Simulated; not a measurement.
# Ti2P2, r2SCAN: a self-consistent calculation at fixed positions

Program: an electronic-structure code (development build), plane waves with its own PAW datasets. The cell is a known structure type with other elements put in, then strained and with its atoms displaced. It was generated, and needn't be a real material.

## Input

Lengths are in Å, energies in eV and positions fractional. Keys for the starting density, mixing and convergence are left out.

```yaml
crystal:
  lattice:
    - [-0.013922, 3.327801, -0.020772]
    - [3.443145, -0.013922, 0.072941]
    - [1.589788, 1.692486, -5.643739]
  atoms:
    - { symbol: Ti, position: [0.985011, 0.976291, 0.995243] }
    - { symbol: Ti, position: [0.718417, 0.264718, 0.468484] }
    - { symbol: P, position: [0.444197, 0.552425, 0.960322] }
    - { symbol: P, position: [0.18495, 0.777012, 0.509034] }
kpoints:
  mp_grid: { grid: [6, 5, 3], shift: [0.0, 0.5, 0.5] }
magnetization:
  spin_polarized: false
scf:
  occupations: { method: fermi_dirac, width: 0.0671 }
  lower_state_search: "off"
hamiltonian:
  pseudopotentials: { kind: paw }
  xc: r2scan
basis:
  ecutwfc: 500
```

## Result

- Free energy: -6529.2821 eV per cell, -1632.3205 eV per atom (its zero depends on the PAW datasets)
- Energy extrapolated to zero smearing: -6529.2548 eV per cell
- Valence electrons: 34
- k-points at the start of the run: 46
- Spin: not polarised

Electrons near each atom are the smooth valence density's integral over a sphere (radii in Å: Ti 1.40, P 1.39). The spheres may overlap, only waves up to 11 Å⁻¹ are summed, and the values aren't ionic charges.

| Atom | Electrons |
|---|---|
| Ti 1 | 11.21 |
| Ti 2 | 11.09 |
| P 3 | 4.92 |
| P 4 | 4.82 |

Long-wave Fourier components of the smooth valence density, as its integral over the cell times exp(-iG·r), in electrons:

| h k l | d, Å | Re | Im |
|---|---|---|---|
| 0 0 1 | 5.666 | 0.10 | -0.57 |
| 0 1 0 | 3.332 | 5.39 | -3.72 |
| 0 1 1 | 3.253 | 4.19 | 7.25 |
| 1 0 1 | 3.203 | 8.15 | -5.40 |
| 1 0 0 | 3.182 | 4.99 | 5.53 |
| 0 0 2 | 2.833 | 16.5 | 3.72 |
| 0 1 -1 | 2.600 | 6.99 | 6.41 |
| 1 0 2 | 2.512 | 2.31 | 4.19 |
| 0 1 2 | 2.491 | 7.08 | -3.63 |
| 1 0 -1 | 2.482 | 4.58 | -4.95 |
| 1 -1 0 | 2.401 | 0.13 | -1.94 |
| 1 1 1 | 2.383 | 0.09 | -0.09 |
| 1 -1 1 | 2.243 | 11.2 | 3.30 |
| 1 1 0 | 2.213 | 11.8 | 2.02 |

This state isn't known to be the ground state.
